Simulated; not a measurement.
# Rh2O4, r2SCAN: a self-consistent calculation at fixed positions

Program: an electronic-structure code (development build), plane waves with its own PAW datasets. The cell is a known structure type with other elements put in, at an estimated volume. It was generated, and needn't be a real material.

## Input

Lengths are in Å, energies in eV and positions fractional. Keys for the starting density, mixing and convergence are left out.

```yaml
crystal:
  lattice:
    - [4.67792076, 0.0, 0.0]
    - [0.0, 4.67792076, 0.0]
    - [0.0, 0.0, 3.07503905]
  atoms:
    - { symbol: Rh, position: [0.0, 0.0, 0.0], spin: 5.0 }
    - { symbol: Rh, position: [0.5, 0.5, 0.5], spin: 5.0 }
    - { symbol: O, position: [0.304, 0.304, 0.0] }
    - { symbol: O, position: [0.696, 0.696, 0.0] }
    - { symbol: O, position: [0.804, 0.196, 0.5] }
    - { symbol: O, position: [0.196, 0.804, 0.5] }
kpoints:
  mp_grid: { grid: [4, 4, 6], shift: [0.0, 0.0, 0.5] }
magnetization:
  spin_polarized: true
scf:
  occupations: { method: fermi_dirac }
hamiltonian:
  pseudopotentials: { kind: paw }
  xc: r2scan
basis:
  ecutwfc: 500
```

## Result

- Free energy: -15099.9531 eV per cell, -2516.6588 eV per atom (its zero depends on the PAW datasets)
- Energy extrapolated to zero smearing: -15099.9104 eV per cell
- Valence electrons: 58
- k-points at the start of the run: 18
- Spin: collinear
- Total spin moment of the cell: about 1.5 μB

Electrons near each atom are the smooth valence density's integral over a sphere (radii in Å: Rh 1.40, O 0.95). The spheres may overlap, only waves up to 11 Å⁻¹ are summed, and the values aren't ionic charges. The spin moments are the program's own, from other spheres that don't overlap.

| Atom | Electrons | Spin moment, μB |
|---|---|---|
| Rh 1 | 16.60 | 0.35 |
| Rh 2 | 16.60 | 0.35 |
| O 3 | 5.66 | 0.17 |
| O 4 | 5.66 | 0.17 |
| O 5 | 5.66 | 0.17 |
| O 6 | 5.66 | 0.17 |

Long-wave Fourier components of the smooth valence density, as its integral over the cell times exp(-iG·r), in electrons:

| h k l | d, Å | Re | Im |
|---|---|---|---|
| 1 1 0 | 3.308 | 24.5 | 0.00 |
| 1 -1 0 | 3.308 | 24.5 | 0.00 |
| 0 1 1 | 2.570 | 13.0 | 0.00 |
| 0 1 -1 | 2.570 | 13.0 | 0.00 |
| 1 0 1 | 2.570 | 13.0 | 0.00 |
| 1 0 -1 | 2.570 | 13.0 | 0.00 |
| 0 2 0 | 2.339 | 5.35 | 0.00 |
| 2 0 0 | 2.339 | 5.35 | 0.00 |
| 1 1 1 | 2.252 | -12.2 | 0.00 |
| 1 1 -1 | 2.252 | -12.2 | 0.00 |
| 1 -1 1 | 2.252 | 12.2 | 0.00 |
| 1 -1 -1 | 2.252 | 12.2 | 0.00 |
| 1 2 0 | 2.092 | 7.55 | 0.00 |
| 1 -2 0 | 2.092 | -7.55 | 0.00 |

This state isn't known to be the ground state.
